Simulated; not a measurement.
# Sn2Ni6, PBE: a self-consistent calculation at fixed positions

Program: an electronic-structure code (development build), plane waves with its own PAW datasets. The cell is strained, with displaced atoms. It was generated, and needn't be a real material.

## Input

Lengths are in Å, energies in eV and positions fractional. Keys for the starting density, mixing and convergence are left out.

```yaml
crystal:
  lattice:
    - [2.688802, 4.673233, -0.002704]
    - [-2.665511, 4.659787, -0.018347]
    - [0.012547, -0.009749, 4.307483]
  atoms:
    - { symbol: Sn, position: [0.400391, 0.302406, 0.180217] }
    - { symbol: Sn, position: [0.679322, 0.641823, 0.70714] }
    - { symbol: Ni, position: [0.84159, 0.736302, 0.262685] }
    - { symbol: Ni, position: [0.249894, 0.565216, 0.673103] }
    - { symbol: Ni, position: [0.373535, 0.773631, 0.29153] }
    - { symbol: Ni, position: [0.066086, 0.199288, 0.769347] }
    - { symbol: Ni, position: [0.818461, 0.241389, 0.297362] }
    - { symbol: Ni, position: [0.67665, 0.166076, 0.751321] }
kpoints:
  mp_grid: { grid: [4, 4, 4], shift: [0.0, 0.0, 0.0] }
magnetization:
  spin_polarized: false
scf:
  occupations: { method: fermi_dirac }
  lower_state_search: "off"
hamiltonian:
  pseudopotentials: { kind: paw }
  xc: pbe
basis:
  ecutwfc: 420
```

## Result

- Free energy: -47083.2847 eV per cell, -5885.4106 eV per atom (its zero depends on the PAW datasets)
- Energy extrapolated to zero smearing: -47083.1791 eV per cell
- Valence electrons: 136
- k-points at the start of the run: 36
- Spin: not polarised

Electrons near each atom are the smooth valence density's integral over a sphere (radii in Å: Sn 1.40, Ni 1.38). The spheres may overlap, only waves up to 11 Å⁻¹ are summed, and the values aren't ionic charges.

| Atom | Electrons |
|---|---|
| Sn 1 | 12.86 |
| Sn 2 | 12.85 |
| Ni 3 | 17.80 |
| Ni 4 | 18.03 |
| Ni 5 | 17.87 |
| Ni 6 | 17.89 |
| Ni 7 | 18.16 |
| Ni 8 | 18.28 |

Long-wave Fourier components of the smooth valence density, as its integral over the cell times exp(-iG·r), in electrons:

| h k l | d, Å | Re | Im |
|---|---|---|---|
| 1 1 0 | 4.666 | 16.0 | 1.58 |
| 1 0 0 | 4.654 | -1.82 | 11.8 |
| 0 1 0 | 4.634 | -10.1 | -8.63 |
| 0 0 1 | 4.307 | -13.4 | -0.03 |
| 1 1 -1 | 3.172 | -4.20 | 0.13 |
| 0 1 -1 | 3.167 | -14.4 | -5.94 |
| 1 0 1 | 3.166 | 7.53 | 5.24 |
| 1 1 1 | 3.158 | -11.3 | 3.56 |
| 1 0 -1 | 3.157 | -7.98 | -5.86 |
| 0 1 1 | 3.143 | 26.7 | -14.3 |
| 2 1 0 | 2.696 | -8.74 | -15.0 |
| 1 2 0 | 2.684 | 7.68 | -28.8 |
| 1 -1 0 | 2.677 | -7.84 | 21.9 |
| 2 2 0 | 2.333 | -21.5 | -5.95 |

This state isn't known to be the ground state.
